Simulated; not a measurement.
# Rh3C, PBE: a self-consistent calculation at fixed positions

Program: an electronic-structure code (development build), plane waves with its own PAW datasets. The cell is a known structure type with other elements put in, then strained and with its atoms displaced. It was generated, and needn't be a real material.

## Input

Lengths are in Å, energies in eV and positions fractional. Keys for the starting density, mixing and convergence are left out.

```yaml
crystal:
  lattice:
    - [3.633214, 0.019974, -0.024284]
    - [0.019974, 3.761454, 0.063818]
    - [-0.024284, 0.063818, 3.637714]
  atoms:
    - { symbol: Rh, position: [0.049152, 0.425335, 0.469438] }
    - { symbol: Rh, position: [0.506631, 0.0621, 0.498872] }
    - { symbol: Rh, position: [0.452399, 0.454522, 0.995498] }
    - { symbol: C, position: [0.983574, 0.976115, 0.98373] }
kpoints:
  mp_grid: { grid: [5, 5, 5], shift: [0.5, 0.5, 0.0] }
magnetization:
  spin_polarized: false
scf:
  occupations: { method: fermi_dirac }
  lower_state_search: "off"
hamiltonian:
  pseudopotentials: { kind: paw }
  xc: pbe
basis:
  ecutwfc: 420
```

## Result

- Free energy: -19452.0617 eV per cell, -4863.0154 eV per atom (its zero depends on the PAW datasets)
- Energy extrapolated to zero smearing: -19451.9925 eV per cell
- Valence electrons: 55
- k-points at the start of the run: 63
- Spin: not polarised

Electrons near each atom are the smooth valence density's integral over a sphere (radii in Å: Rh 1.40, C 1.06). The spheres may overlap, only waves up to 11 Å⁻¹ are summed, and the values aren't ionic charges.

| Atom | Electrons |
|---|---|
| Rh 1 | 17.00 |
| Rh 2 | 16.95 |
| Rh 3 | 16.81 |
| C 4 | 3.27 |

Long-wave Fourier components of the smooth valence density, as its integral over the cell times exp(-iG·r), in electrons:

| h k l | d, Å | Re | Im |
|---|---|---|---|
| 0 1 0 | 3.760 | -8.86 | -13.5 |
| 0 0 1 | 3.636 | -9.33 | -1.81 |
| 1 0 0 | 3.633 | -9.61 | -6.57 |
| 0 1 1 | 2.660 | -8.58 | 7.03 |
| 1 1 0 | 2.627 | -8.22 | 8.22 |
| 1 -1 0 | 2.598 | -4.20 | 3.38 |
| 1 0 -1 | 2.588 | -6.00 | 1.54 |
| 0 1 -1 | 2.570 | -6.73 | 3.88 |
| 1 0 1 | 2.553 | -6.86 | -1.81 |
| 1 -1 -1 | 2.148 | 19.8 | -3.94 |
| 1 1 1 | 2.144 | 20.9 | 4.20 |
| 1 1 -1 | 2.115 | 21.2 | 0.72 |
| 1 -1 1 | 2.081 | 20.8 | -1.10 |
| 0 2 0 | 1.880 | 13.7 | 4.11 |

This state isn't known to be the ground state.
